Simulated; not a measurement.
# Ba2Rb2Sc2, a composed functional: a self-consistent calculation at fixed positions

Program: an electronic-structure code (development build), plane waves with its own PAW datasets. The cell is a known structure type with other elements put in, at an estimated volume. It was generated, and needn't be a real material.

## Input

Lengths are in Å, energies in eV and positions fractional. Keys for the starting density, mixing and convergence are left out.

```yaml
crystal:
  lattice:
    - [5.358141, 0.0, 0.0]
    - [-2.67907, 4.640291, 0.0]
    - [0.0, 0.0, 9.860414]
  atoms:
    - { symbol: Ba, position: [0.0, 0.0, 0.0] }
    - { symbol: Ba, position: [0.0, 0.0, 0.5] }
    - { symbol: Rb, position: [0.6667, 0.3333, 0.25] }
    - { symbol: Rb, position: [0.3334, 0.6667, 0.75] }
    - { symbol: Sc, position: [0.3333, 0.6667, 0.25] }
    - { symbol: Sc, position: [0.6666, 0.3333, 0.75] }
kpoints:
  mp_grid: { grid: [4, 4, 2], shift: [0.0, 0.0, 0.5] }
magnetization:
  spin_polarized: false
scf:
  occupations: { method: fermi_dirac }
  lower_state_search: "off"
hamiltonian:
  pseudopotentials: { kind: paw }
  xc:
    exchange: { pbe: { weight: 1.0, kappa: 1.158, mu: 0.2251 } }
    correlation: lyp
basis:
  ecutwfc: 420
```

## Result

- Free energy: -22736.7972 eV per cell, -3789.4662 eV per atom (its zero depends on the PAW datasets)
- Energy extrapolated to zero smearing: -22736.5409 eV per cell
- Valence electrons: 60
- k-points at the start of the run: 7
- Spin: not polarised

Electrons near each atom are the smooth valence density's integral over a sphere (radii in Å: Ba 1.40, Rb 1.40, Sc 1.40). The spheres may overlap, only waves up to 11 Å⁻¹ are summed, and the values aren't ionic charges.

| Atom | Electrons |
|---|---|
| Ba 1 | 7.38 |
| Ba 2 | 7.38 |
| Rb 3 | 7.57 |
| Rb 4 | 7.57 |
| Sc 5 | 9.47 |
| Sc 6 | 9.47 |

Long-wave Fourier components of the smooth valence density, as its integral over the cell times exp(-iG·r), in electrons:

| h k l | d, Å | Re | Im |
|---|---|---|---|
| 0 0 2 | 4.930 | -17.3 | 0.00 |
| 0 1 0 | 4.640 | -2.42 | 0.00 |
| 1 -1 0 | 4.640 | -2.43 | 0.00 |
| 1 0 0 | 4.640 | -2.43 | 0.00 |
| 0 1 1 | 4.199 | 3.87 | 0.00 |
| 0 1 -1 | 4.199 | -3.87 | 0.00 |
| 1 0 1 | 4.199 | -3.87 | -0.01 |
| 1 0 -1 | 4.199 | 3.87 | 0.01 |
| 1 -1 1 | 4.199 | 3.87 | 0.01 |
| 1 -1 -1 | 4.199 | -3.87 | -0.01 |
| 0 1 2 | 3.379 | 19.7 | 0.00 |
| 0 1 -2 | 3.379 | 19.7 | 0.00 |
| 1 0 2 | 3.379 | 19.7 | 0.00 |
| 1 0 -2 | 3.379 | 19.7 | 0.00 |

This state isn't known to be the ground state.
